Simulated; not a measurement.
# Zr, r2SCAN: a self-consistent calculation at fixed positions

Program: an electronic-structure code (development build), plane waves with its own PAW datasets. The cell is a known structure type with other elements put in, at an estimated volume. It was generated, and needn't be a real material.

## Input

Lengths are in Å, energies in eV and positions fractional. Keys for the starting density, mixing and convergence are left out.

```yaml
crystal:
  lattice:
    - [-1.63696, 1.63696, 1.63696]
    - [1.63696, -1.63696, 1.63696]
    - [1.63696, 1.63696, -1.63696]
  atoms:
    - { symbol: Zr, position: [0.0, 0.0, 0.0] }
kpoints:
  mp_grid: { grid: [8, 8, 8], shift: [0.5, 0.5, 0.5] }
magnetization:
  spin_polarized: false
scf:
  occupations: { method: gaussian, width: 0.2519 }
  lower_state_search: "off"
hamiltonian:
  pseudopotentials: { kind: paw }
  xc: r2scan
basis:
  ecutwfc: 500
```

## Result

- Free energy: -4194.4493 eV per cell, -4194.4493 eV per atom (its zero depends on the PAW datasets)
- Energy extrapolated to zero smearing: -4194.4364 eV per cell
- Valence electrons: 12
- k-points at the start of the run: 26
- Spin: not polarised

Electrons near each atom are the smooth valence density's integral over a sphere (radii in Å: Zr 1.40). The spheres may overlap, only waves up to 11 Å⁻¹ are summed, and the values aren't ionic charges.

| Atom | Electrons |
|---|---|
| Zr 1 | 10.60 |

Long-wave Fourier components of the smooth valence density, as its integral over the cell times exp(-iG·r), in electrons:

| h k l | d, Å | Re | Im |
|---|---|---|---|
| 0 1 -1 | 2.315 | 4.13 | 0.00 |
| 1 0 0 | 2.315 | 4.13 | 0.00 |
| 0 0 1 | 2.315 | 4.13 | 0.00 |
| 0 1 0 | 2.315 | 4.13 | 0.00 |
| 1 0 -1 | 2.315 | 4.13 | 0.00 |
| 1 -1 0 | 2.315 | 4.13 | 0.00 |
| 1 1 -1 | 1.637 | 1.93 | 0.00 |
| 1 -1 1 | 1.637 | 1.93 | 0.00 |
| 1 -1 -1 | 1.637 | 1.93 | 0.00 |
| 0 1 1 | 1.337 | 0.79 | 0.00 |
| 0 1 -2 | 1.337 | 0.79 | 0.00 |
| 0 2 -1 | 1.337 | 0.79 | 0.00 |
| 1 0 1 | 1.337 | 0.79 | 0.00 |
| 1 0 -2 | 1.337 | 0.79 | 0.00 |

This state isn't known to be the ground state.
